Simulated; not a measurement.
# La4Bi2Zn10, a composed functional: a self-consistent calculation at fixed positions

Program: an electronic-structure code (development build), plane waves with its own PAW datasets. The cell is a known structure type with other elements put in, then strained and with its atoms displaced. It was generated, and needn't be a real material.

## Input

Lengths are in Å, energies in eV and positions fractional. Keys for the starting density, mixing and convergence are left out.

```yaml
crystal:
  lattice:
    - [4.556229, -0.033782, 0.012936]
    - [2.340551, -8.253455, -0.028096]
    - [-0.026049, -0.037657, -9.016559]
  atoms:
    - { symbol: La, position: [0.78721, 0.411018, 0.742439] }
    - { symbol: La, position: [0.191343, 0.593211, 0.252621] }
    - { symbol: La, position: [0.993753, 0.999168, 0.003445] }
    - { symbol: La, position: [0.987088, 7.8e-05, 0.505097] }
    - { symbol: Bi, position: [0.417193, 0.120575, 0.76014] }
    - { symbol: Bi, position: [0.570105, 0.891264, 0.250468] }
    - { symbol: Zn, position: [0.17775, 0.632369, 0.890176] }
    - { symbol: Zn, position: [0.813621, 0.37697, 0.391544] }
    - { symbol: Zn, position: [0.810322, 0.366981, 0.108987] }
    - { symbol: Zn, position: [0.174089, 0.632702, 0.608492] }
    - { symbol: Zn, position: [0.355682, 0.310856, 0.984056] }
    - { symbol: Zn, position: [0.652988, 0.690053, 0.49197] }
    - { symbol: Zn, position: [0.6489, 0.687732, 0.021957] }
    - { symbol: Zn, position: [0.333152, 0.316962, 0.516364] }
    - { symbol: Zn, position: [0.614553, 0.788581, 0.750382] }
    - { symbol: Zn, position: [0.396044, 0.209681, 0.250343] }
kpoints:
  mp_grid: { grid: [4, 3, 2], shift: [0.0, 0.0, 0.0] }
magnetization:
  spin_polarized: false
scf:
  occupations: { method: gaussian, width: 0.0243 }
  lower_state_search: "off"
hamiltonian:
  pseudopotentials: { kind: paw }
  xc: { exchange: { pbe: 0.38, rpw86: 0.62 }, correlation: pbe }
basis:
  ecutwfc: 420
```

## Result

- Free energy: -83418.8825 eV per cell, -5213.6802 eV per atom (its zero depends on the PAW datasets)
- Energy extrapolated to zero smearing: -83418.8811 eV per cell
- Valence electrons: 194
- k-points at the start of the run: 14
- Spin: not polarised

Electrons near each atom are the smooth valence density's integral over a sphere (radii in Å: La 1.40, Bi 1.40, Zn 1.40). The spheres may overlap, only waves up to 11 Å⁻¹ are summed, and the values aren't ionic charges.

| Atom | Electrons |
|---|---|
| La 1 | 8.31 |
| La 2 | 8.30 |
| La 3 | 8.20 |
| La 4 | 8.18 |
| Bi 5 | 13.14 |
| Bi 6 | 13.14 |
| Zn 7 | 11.37 |
| Zn 8 | 11.38 |
| Zn 9 | 11.37 |
| Zn 10 | 11.41 |
| Zn 11 | 11.46 |
| Zn 12 | 11.46 |
| Zn 13 | 11.41 |
| Zn 14 | 11.43 |
| Zn 15 | 11.29 |
| Zn 16 | 11.31 |

Long-wave Fourier components of the smooth valence density, as its integral over the cell times exp(-iG·r), in electrons:

| h k l | d, Å | Re | Im |
|---|---|---|---|
| 0 0 1 | 9.016 | 0.05 | 0.28 |
| 0 1 0 | 8.236 | -19.5 | 0.13 |
| 0 1 1 | 6.106 | -9.88 | -1.68 |
| 0 1 -1 | 6.055 | 13.3 | -0.44 |
| 0 0 2 | 4.508 | 5.52 | -1.36 |
| 1 1 0 | 4.408 | -26.9 | 1.65 |
| 1 0 0 | 4.374 | -23.9 | 1.15 |
| 0 2 0 | 4.118 | -27.5 | 0.05 |
| 0 1 2 | 3.969 | -16.5 | 1.47 |
| 1 1 -1 | 3.965 | 9.01 | 0.91 |
| 1 1 1 | 3.955 | -6.60 | 0.40 |
| 1 0 -1 | 3.948 | -13.4 | -1.11 |
| 0 1 -2 | 3.940 | -19.6 | -0.49 |
| 1 0 1 | 3.923 | 9.04 | 0.76 |

This state isn't known to be the ground state.
